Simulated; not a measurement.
# S2Na2Ba2, a composed functional: a self-consistent calculation at fixed positions

Program: an electronic-structure code (development build), plane waves with its own PAW datasets. The cell is a known structure type with other elements put in, at an estimated volume. It was generated, and needn't be a real material.

## Input

Lengths are in Å, energies in eV and positions fractional. Keys for the starting density, mixing and convergence are left out.

```yaml
crystal:
  lattice:
    - [4.604815, 0.0, 0.0]
    - [0.0, 4.604815, 0.0]
    - [0.0, 0.0, 7.503719]
  atoms:
    - { symbol: S, position: [0.25, 0.25, 0.21] }
    - { symbol: S, position: [0.75, 0.75, 0.79] }
    - { symbol: Na, position: [0.75, 0.25, 0.0] }
    - { symbol: Na, position: [0.25, 0.75, 0.0] }
    - { symbol: Ba, position: [0.25, 0.25, 0.65] }
    - { symbol: Ba, position: [0.75, 0.75, 0.35] }
kpoints:
  mp_grid: { grid: [4, 4, 3], shift: [0.5, 0.5, 0.0] }
magnetization:
  spin_polarized: false
scf:
  occupations: { method: fermi_dirac }
  lower_state_search: "off"
hamiltonian:
  pseudopotentials: { kind: paw }
  xc: { exchange: r2scan, correlation: pbesol }
basis:
  ecutwfc: 500
```

## Result

- Free energy: -16754.7984 eV per cell, -2792.4664 eV per atom (its zero depends on the PAW datasets)
- Energy extrapolated to zero smearing: -16754.7287 eV per cell
- Valence electrons: 50
- k-points at the start of the run: 6
- Spin: not polarised

Electrons near each atom are the smooth valence density's integral over a sphere (radii in Å: S 1.32, Na 1.40, Ba 1.40). The spheres may overlap, only waves up to 11 Å⁻¹ are summed, and the values aren't ionic charges.

| Atom | Electrons |
|---|---|
| S 1 | 5.34 |
| S 2 | 5.34 |
| Na 3 | 8.38 |
| Na 4 | 8.38 |
| Ba 5 | 7.42 |
| Ba 6 | 7.42 |

Long-wave Fourier components of the smooth valence density, as its integral over the cell times exp(-iG·r), in electrons:

| h k l | d, Å | Re | Im |
|---|---|---|---|
| 0 0 1 | 7.504 | 9.75 | 0.00 |
| 0 1 1 | 3.925 | 0.63 | 0.00 |
| 0 1 -1 | 3.925 | -0.63 | 0.00 |
| 1 0 1 | 3.925 | 0.63 | 0.00 |
| 1 0 -1 | 3.925 | -0.63 | 0.00 |
| 0 0 2 | 3.752 | 5.02 | 0.00 |
| 1 1 0 | 3.256 | -0.09 | 0.00 |
| 1 -1 0 | 3.256 | 0.09 | 0.00 |
| 1 1 1 | 2.987 | 15.8 | 0.00 |
| 1 1 -1 | 2.987 | 15.8 | 0.00 |
| 1 -1 1 | 2.987 | -15.8 | 0.00 |
| 1 -1 -1 | 2.987 | -15.8 | 0.00 |
| 0 1 2 | 2.909 | -8.68 | 0.00 |
| 0 1 -2 | 2.909 | 8.68 | 0.00 |

This state isn't known to be the ground state.
